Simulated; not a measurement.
# POAsH4, B3LYP: a self-consistent calculation at fixed positions

Program: an electronic-structure code (development build), plane waves with its own PAW datasets. The system is an isolated atom, molecule or cluster in a periodic box.

## Input

Lengths are in Å, energies in eV and positions fractional. Keys for the starting density, mixing and convergence are left out.

```yaml
crystal:
  lattice:
    - [12.597436, 0.0, 0.0]
    - [0.0, 13.130357, 0.0]
    - [0.0, 0.0, 12.53802]
  atoms:
    - { symbol: P, position: [0.409151552, 0.462586632, 0.572400342] }
    - { symbol: O, position: [0.460030265, 0.503702067, 0.454134541] }
    - { symbol: As, position: [0.529277715, 0.621030362, 0.485315579] }
    - { symbol: H, position: [0.503581113, 0.436262287, 0.618134279] }
    - { symbol: H, position: [0.380064643, 0.364638986, 0.53504038] }
    - { symbol: H, position: [0.619935357, 0.573248525, 0.545560267] }
    - { symbol: H, position: [0.588147545, 0.635361014, 0.381865721] }
kpoints:
  mp_grid: { grid: [1, 1, 1], shift: [0, 0, 0] }
magnetization:
  spin_polarized: false
scf:
  occupations: { method: gaussian, width: 0.0974 }
hamiltonian:
  pseudopotentials: { kind: paw }
  xc: b3lyp
total_charge: 1
basis:
  ecutwfc: 420
```

## Result

- Free energy: -6250.5721 eV per cell, -892.9389 eV per atom (its zero depends on the PAW datasets)
- Valence electrons: 29
- k-points at the start of the run: 1
- Spin: not polarised

Electrons near each atom are the smooth valence density's integral over a sphere (radii in Å: P 1.39, O 0.95, As 1.40, H 0.66). The spheres may overlap, only waves up to 11 Å⁻¹ are summed, and the values aren't ionic charges.

| Atom | Electrons |
|---|---|
| P 1 | 5.35 |
| O 2 | 5.72 |
| As 3 | 14.56 |
| H 4 | 0.78 |
| H 5 | 0.73 |
| H 6 | 0.70 |
| H 7 | 0.69 |

Long-wave Fourier components of the smooth valence density, as its integral over the cell times exp(-iG·r), in electrons:

| h k l | d, Å | Re | Im |
|---|---|---|---|
| 0 1 0 | 13.130 | -23.5 | 8.99 |
| 1 0 0 | 12.597 | -26.5 | -0.75 |
| 0 0 1 | 12.538 | -26.9 | -0.65 |
| 1 1 0 | 9.090 | 18.1 | -7.43 |
| 1 -1 0 | 9.090 | 24.6 | 10.1 |
| 0 1 1 | 9.068 | 23.7 | -8.43 |
| 0 1 -1 | 9.068 | 19.7 | -9.08 |
| 1 0 1 | 8.887 | 25.7 | 1.47 |
| 1 0 -1 | 8.887 | 23.6 | -0.41 |
| 1 1 1 | 7.359 | -19.4 | 6.88 |
| 1 1 -1 | 7.359 | -14.2 | 8.08 |
| 1 -1 1 | 7.359 | -21.8 | -10.2 |
| 1 -1 -1 | 7.359 | -23.8 | -8.97 |
| 0 2 0 | 6.565 | 10.7 | -11.9 |

This state isn't known to be the ground state.
